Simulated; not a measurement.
# RbScS2, PBE: a self-consistent calculation at fixed positions

Program: an electronic-structure code (development build), plane waves with its own PAW datasets. The cell is a slab in vacuum. It was generated, and needn't be a real material.

## Input

Lengths are in Å, energies in eV and positions fractional. Keys for the starting density, mixing and convergence are left out.

```yaml
crystal:
  lattice:
    - [3.927345, 0.0, 0.0]
    - [2.037062, 3.453728, 0.0]
    - [0.0, 0.0, 20.80824143]
  atoms:
    - { symbol: Rb, position: [0.864056, 0.977268, 0.3699823] }
    - { symbol: Sc, position: [0.283192, 0.337533, 0.56989254] }
    - { symbol: S, position: [0.023059, 0.041936, 0.6300177] }
    - { symbol: S, position: [0.652596, 0.608332, 0.47563506] }
kpoints:
  mp_grid: { grid: [5, 5, 1], shift: [0.5, 0.0, 0.0] }
magnetization:
  spin_polarized: false
scf:
  occupations: { method: fermi_dirac }
hamiltonian:
  pseudopotentials: { kind: paw }
  xc: pbe
basis:
  ecutwfc: 420
```

## Result

- Free energy: -7211.8596 eV per cell, -1802.9649 eV per atom (its zero depends on the PAW datasets)
- Energy extrapolated to zero smearing: -7211.8408 eV per cell
- Valence electrons: 32
- k-points at the start of the run: 13
- Spin: not polarised

Electrons near each atom are the smooth valence density's integral over a sphere (radii in Å: Rb 1.40, Sc 1.40, S 1.32). The spheres may overlap, only waves up to 11 Å⁻¹ are summed, and the values aren't ionic charges.

| Atom | Electrons |
|---|---|
| Rb 1 | 7.49 |
| Sc 2 | 9.40 |
| S 3 | 5.34 |
| S 4 | 5.22 |

Long-wave Fourier components of the smooth valence density, as its integral over the cell times exp(-iG·r), in electrons:

| h k l | d, Å | Re | Im |
|---|---|---|---|
| 0 0 1 | 20.808 | -25.7 | 1.72 |
| 0 0 2 | 10.404 | 11.2 | -3.62 |
| 0 0 3 | 6.936 | 2.55 | 5.26 |
| 0 0 4 | 5.202 | -8.89 | -5.86 |
| 0 0 5 | 4.162 | 7.44 | 4.87 |
| 0 0 6 | 3.468 | -2.66 | -2.24 |
| 0 1 0 | 3.454 | 1.85 | -4.00 |
| 1 1 0 | 3.445 | 0.46 | 4.17 |
| 0 1 1 | 3.407 | 4.27 | 1.05 |
| 0 1 -1 | 3.407 | -3.62 | 5.76 |
| 1 1 1 | 3.399 | 2.28 | -4.74 |
| 1 1 -1 | 3.399 | -0.56 | -1.02 |
| 1 0 0 | 3.383 | 3.11 | -0.89 |
| 1 0 1 | 3.339 | 4.95 | 0.99 |

This state isn't known to be the ground state.
